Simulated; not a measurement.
# Rh6Eu2As2, a composed functional: a self-consistent calculation at fixed positions

Program: an electronic-structure code (development build), plane waves with its own PAW datasets. The cell is a known structure type with other elements put in, then strained and with its atoms displaced. It was generated, and needn't be a real material.

## Input

Lengths are in Å, energies in eV and positions fractional. Keys for the starting density, mixing and convergence are left out.

```yaml
crystal:
  lattice:
    - [5.789453, 0.002572, -0.007402]
    - [0.002572, 5.803465, 0.010709]
    - [-0.006985, 0.010105, 5.472735]
  atoms:
    - { symbol: Rh, position: [0.010995, 0.508996, 0.161592] }
    - { symbol: Rh, position: [0.513081, 0.002552, 0.822642] }
    - { symbol: Rh, position: [0.292628, 0.274702, 0.508014] }
    - { symbol: Rh, position: [0.243868, 0.760104, 0.535003] }
    - { symbol: Rh, position: [0.753998, 0.735865, 0.482066] }
    - { symbol: Rh, position: [0.747469, 0.243569, 0.506401] }
    - { symbol: Eu, position: [0.993966, 0.012684, 0.034472] }
    - { symbol: Eu, position: [0.474342, 0.468623, 0.99888] }
    - { symbol: As, position: [0.020559, 0.518349, 0.733509] }
    - { symbol: As, position: [0.517895, 0.007018, 0.315298] }
kpoints:
  mp_grid: { grid: [3, 3, 4], shift: [0.5, 0.0, 0.0] }
magnetization:
  spin_polarized: false
scf:
  occupations: { method: fermi_dirac }
  lower_state_search: "off"
hamiltonian:
  pseudopotentials: { kind: paw }
  xc: { exchange: { rpw86: 0.28, pbe: 0.72 }, correlation: pbe }
basis:
  ecutwfc: 420
```

## Result

- Free energy: -65780.7248 eV per cell, -6578.0725 eV per atom (its zero depends on the PAW datasets)
- Energy extrapolated to zero smearing: -65779.8461 eV per cell
- Valence electrons: 166
- k-points at the start of the run: 19
- Spin: not polarised

Electrons near each atom are the smooth valence density's integral over a sphere (radii in Å: Rh 1.40, Eu 1.40, As 1.40). The spheres may overlap, only waves up to 11 Å⁻¹ are summed, and the values aren't ionic charges.

| Atom | Electrons |
|---|---|
| Rh 1 | 16.36 |
| Rh 2 | 16.31 |
| Rh 3 | 16.43 |
| Rh 4 | 16.46 |
| Rh 5 | 16.41 |
| Rh 6 | 16.48 |
| Eu 7 | 14.72 |
| Eu 8 | 14.76 |
| As 9 | 14.80 |
| As 10 | 14.97 |

Long-wave Fourier components of the smooth valence density, as its integral over the cell times exp(-iG·r), in electrons:

| h k l | d, Å | Re | Im |
|---|---|---|---|
| 0 1 0 | 5.803 | -1.77 | -2.27 |
| 1 0 0 | 5.789 | -3.07 | -1.23 |
| 0 0 1 | 5.473 | -23.1 | 1.71 |
| 1 1 0 | 4.101 | -24.7 | 16.5 |
| 1 -1 0 | 4.097 | -25.8 | -0.99 |
| 0 1 1 | 3.989 | -4.29 | -4.68 |
| 1 0 -1 | 3.982 | 1.75 | 0.56 |
| 0 1 -1 | 3.974 | -1.47 | -0.59 |
| 1 0 1 | 3.972 | 12.8 | -5.66 |
| 1 -1 -1 | 3.287 | 13.9 | 11.6 |
| 1 1 1 | 3.283 | 11.7 | -0.42 |
| 1 1 -1 | 3.280 | 14.2 | -1.18 |
| 1 -1 1 | 3.273 | 14.7 | -2.79 |
| 0 2 0 | 2.902 | 17.0 | -0.77 |

This state isn't known to be the ground state.
